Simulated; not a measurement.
# Au2Yb2Sb2, PBE: a self-consistent calculation at fixed positions

Program: an electronic-structure code (development build), plane waves with its own PAW datasets. The cell is strained, with displaced atoms. It was generated, and needn't be a real material.

## Input

Lengths are in Å, energies in eV and positions fractional. Keys for the starting density, mixing and convergence are left out.

```yaml
crystal:
  lattice:
    - [4.661505, 0.039745, 0.01931]
    - [-2.296332, 3.946575, 0.080611]
    - [0.032183, 0.173714, 8.229077]
  atoms:
    - { symbol: Au, position: [0.351394, 0.711159, 0.058052] }
    - { symbol: Au, position: [0.666203, 0.331664, 0.53404] }
    - { symbol: Yb, position: [0.01051, 0.002182, 0.249129] }
    - { symbol: Yb, position: [0.960199, 0.967222, 0.758976] }
    - { symbol: Sb, position: [0.356304, 0.709952, 0.469786] }
    - { symbol: Sb, position: [0.655434, 0.316321, 0.968784] }
kpoints:
  mp_grid: { grid: [5, 5, 3], shift: [0.5, 0.0, 0.0] }
magnetization:
  spin_polarized: true
scf:
  occupations: { method: cold, width: 0.017 }
hamiltonian:
  pseudopotentials: { kind: paw }
  xc: pbe
basis:
  ecutwfc: 420
```

## Result

- Free energy: -66861.7069 eV per cell, -11143.6178 eV per atom (its zero depends on the PAW datasets)
- Energy extrapolated to zero smearing: -66861.7068 eV per cell
- Valence electrons: 116
- k-points at the start of the run: 38
- Spin: collinear, with every site's spin moment under 0.01 μB

Electrons near each atom are the smooth valence density's integral over a sphere (radii in Å: Au 1.40, Yb 1.40, Sb 1.40). The spheres may overlap, only waves up to 11 Å⁻¹ are summed, and the values aren't ionic charges.

| Atom | Electrons |
|---|---|
| Au 1 | 17.97 |
| Au 2 | 17.94 |
| Yb 3 | 22.03 |
| Yb 4 | 22.01 |
| Sb 5 | 13.26 |
| Sb 6 | 13.29 |

Long-wave Fourier components of the smooth valence density, as the integral over the cell of the density times exp(-iG·r), in electrons:

| h k l | d, Å | Re | Im |
|---|---|---|---|
| 0 0 1 | 8.223 | 0.62 | -2.52 |
| 0 0 2 | 4.111 | 6.33 | -5.47 |
| 1 0 0 | 4.048 | 8.61 | 4.84 |
| 1 -1 0 | 3.988 | 8.99 | -2.04 |
| 0 1 0 | 3.963 | 19.7 | 5.62 |
| 1 0 1 | 3.674 | -14.6 | -4.20 |
| 0 1 1 | 3.633 | 9.96 | 4.06 |
| 1 -1 -1 | 3.611 | -7.13 | 2.96 |
| 1 0 -1 | 3.591 | 16.0 | -6.05 |
| 1 -1 1 | 3.567 | 8.16 | 6.33 |
| 0 1 -1 | 3.511 | -3.89 | 5.98 |
| 1 0 2 | 2.927 | -54.3 | 4.18 |
| 0 1 2 | 2.918 | -41.5 | 0.17 |
| 1 -1 -2 | 2.885 | -53.6 | -7.70 |

This state isn't known to be the ground state.
